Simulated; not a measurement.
# Te2Na6, PBE: a self-consistent calculation at fixed positions

Program: an electronic-structure code (development build), plane waves with its own PAW datasets. The cell is a known structure type with other elements put in, at an estimated volume. It was generated, and needn't be a real material.

## Input

Lengths are in Å, energies in eV and positions fractional. Keys for the starting density, mixing and convergence are left out.

```yaml
crystal:
  lattice:
    - [5.388117, 0.0, 0.0]
    - [-2.694058, 4.66625, 0.0]
    - [0.0, 0.0, 9.554726]
  atoms:
    - { symbol: Te, position: [0.3333, 0.6667, 0.25] }
    - { symbol: Te, position: [0.6666, 0.3333, 0.75] }
    - { symbol: Na, position: [0.0, 0.0, 0.25] }
    - { symbol: Na, position: [0.0, 0.0, 0.75] }
    - { symbol: Na, position: [0.3333, 0.6667, 0.583] }
    - { symbol: Na, position: [0.6666, 0.3333, 0.083] }
    - { symbol: Na, position: [0.3333, 0.6667, 0.917] }
    - { symbol: Na, position: [0.6667, 0.3334, 0.417] }
kpoints:
  mp_grid: { grid: [4, 4, 2], shift: [0.0, 0.0, 0.5] }
magnetization:
  spin_polarized: false
scf:
  occupations: { method: fermi_dirac }
  lower_state_search: "off"
hamiltonian:
  pseudopotentials: { kind: paw }
  xc: pbe
basis:
  ecutwfc: 420
```

## Result

- Free energy: -22882.6678 eV per cell, -2860.3335 eV per atom (its zero depends on the PAW datasets)
- Energy extrapolated to zero smearing: -22882.6094 eV per cell
- Valence electrons: 86
- k-points at the start of the run: 16
- Spin: not polarised

Electrons near each atom are the smooth valence density's integral over a sphere (radii in Å: Te 1.40, Na 1.40). The spheres may overlap, only waves up to 11 Å⁻¹ are summed, and the values aren't ionic charges.

| Atom | Electrons |
|---|---|
| Te 1 | 14.13 |
| Te 2 | 14.13 |
| Na 3 | 8.28 |
| Na 4 | 8.28 |
| Na 5 | 8.23 |
| Na 6 | 8.23 |
| Na 7 | 8.23 |
| Na 8 | 8.23 |

Long-wave Fourier components of the smooth valence density, as its integral over the cell times exp(-iG·r), in electrons:

| h k l | d, Å | Re | Im |
|---|---|---|---|
| 0 0 2 | 4.777 | -25.4 | 0.00 |
| 0 1 0 | 4.666 | -12.6 | 0.00 |
| 1 0 0 | 4.666 | -12.6 | -0.01 |
| 1 -1 0 | 4.666 | -12.6 | -0.01 |
| 0 1 1 | 4.193 | 7.97 | 0.00 |
| 0 1 -1 | 4.193 | -7.96 | 0.00 |
| 1 0 1 | 4.193 | -7.96 | -0.01 |
| 1 0 -1 | 4.193 | 7.95 | 0.00 |
| 1 -1 1 | 4.193 | 7.96 | 0.00 |
| 1 -1 -1 | 4.193 | -7.96 | 0.00 |
| 0 1 2 | 3.338 | -10.5 | 0.00 |
| 0 1 -2 | 3.338 | -10.5 | 0.00 |
| 1 0 2 | 3.338 | -10.5 | 0.01 |
| 1 0 -2 | 3.338 | -10.5 | 0.00 |

This state isn't known to be the ground state.
